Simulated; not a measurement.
# Cu2Re4, PBE: a self-consistent calculation at fixed positions

Program: an electronic-structure code (development build), plane waves with its own PAW datasets. The cell is a known structure type with other elements put in, at an estimated volume. It was generated, and needn't be a real material.

## Input

Lengths are in Å, energies in eV and positions fractional. Keys for the starting density, mixing and convergence are left out.

```yaml
crystal:
  lattice:
    - [0.0, 0.0, 4.78662]
    - [2.977284, -2.977284, 2.39331]
    - [2.977284, 2.977284, -2.39331]
  atoms:
    - { symbol: Cu, position: [0.25, 0.0, 0.0] }
    - { symbol: Cu, position: [0.75, 0.0, 0.0] }
    - { symbol: Re, position: [0.6581, 0.5, 0.8162] }
    - { symbol: Re, position: [0.1581, 0.1838, 0.5] }
    - { symbol: Re, position: [0.3419, 0.5, 0.1838] }
    - { symbol: Re, position: [0.8419, 0.8162, 0.5] }
kpoints:
  mp_grid: { grid: [5, 4, 4], shift: [0.0, 0.5, 0.5] }
magnetization:
  spin_polarized: false
scf:
  occupations: { method: fermi_dirac }
  lower_state_search: "off"
hamiltonian:
  pseudopotentials: { kind: paw }
  xc: pbe
basis:
  ecutwfc: 420
```

## Result

- Free energy: -56720.3362 eV per cell, -9453.3894 eV per atom (its zero depends on the PAW datasets)
- Energy extrapolated to zero smearing: -56720.2619 eV per cell
- Valence electrons: 98
- k-points at the start of the run: 26
- Spin: not polarised

Electrons near each atom are the smooth valence density's integral over a sphere (radii in Å: Cu 1.40, Re 1.40). The spheres may overlap, only waves up to 11 Å⁻¹ are summed, and the values aren't ionic charges.

| Atom | Electrons |
|---|---|
| Cu 1 | 19.61 |
| Cu 2 | 19.61 |
| Re 3 | 13.68 |
| Re 4 | 13.68 |
| Re 5 | 13.68 |
| Re 6 | 13.68 |

Long-wave Fourier components of the smooth valence density, as its integral over the cell times exp(-iG·r), in electrons:

| h k l | d, Å | Re | Im |
|---|---|---|---|
| 0 0 1 | 4.210 | 19.8 | 0.00 |
| 0 1 0 | 4.210 | 19.8 | 0.00 |
| 0 1 1 | 2.977 | 15.9 | 0.00 |
| 0 1 -1 | 2.977 | 15.9 | 0.00 |
| 2 1 -1 | 2.393 | -1.36 | 0.00 |
| 1 0 1 | 2.327 | -17.9 | 0.00 |
| 1 0 -2 | 2.327 | 17.9 | 0.00 |
| 1 1 1 | 2.327 | 17.9 | 0.00 |
| 1 1 -2 | 2.327 | -17.9 | 0.00 |
| 1 2 0 | 2.327 | -17.9 | 0.00 |
| 1 2 -1 | 2.327 | 17.9 | 0.00 |
| 1 -1 0 | 2.327 | 17.9 | 0.00 |
| 1 -1 -1 | 2.327 | -17.9 | 0.00 |
| 0 0 2 | 2.105 | 26.9 | 0.00 |

This state isn't known to be the ground state.
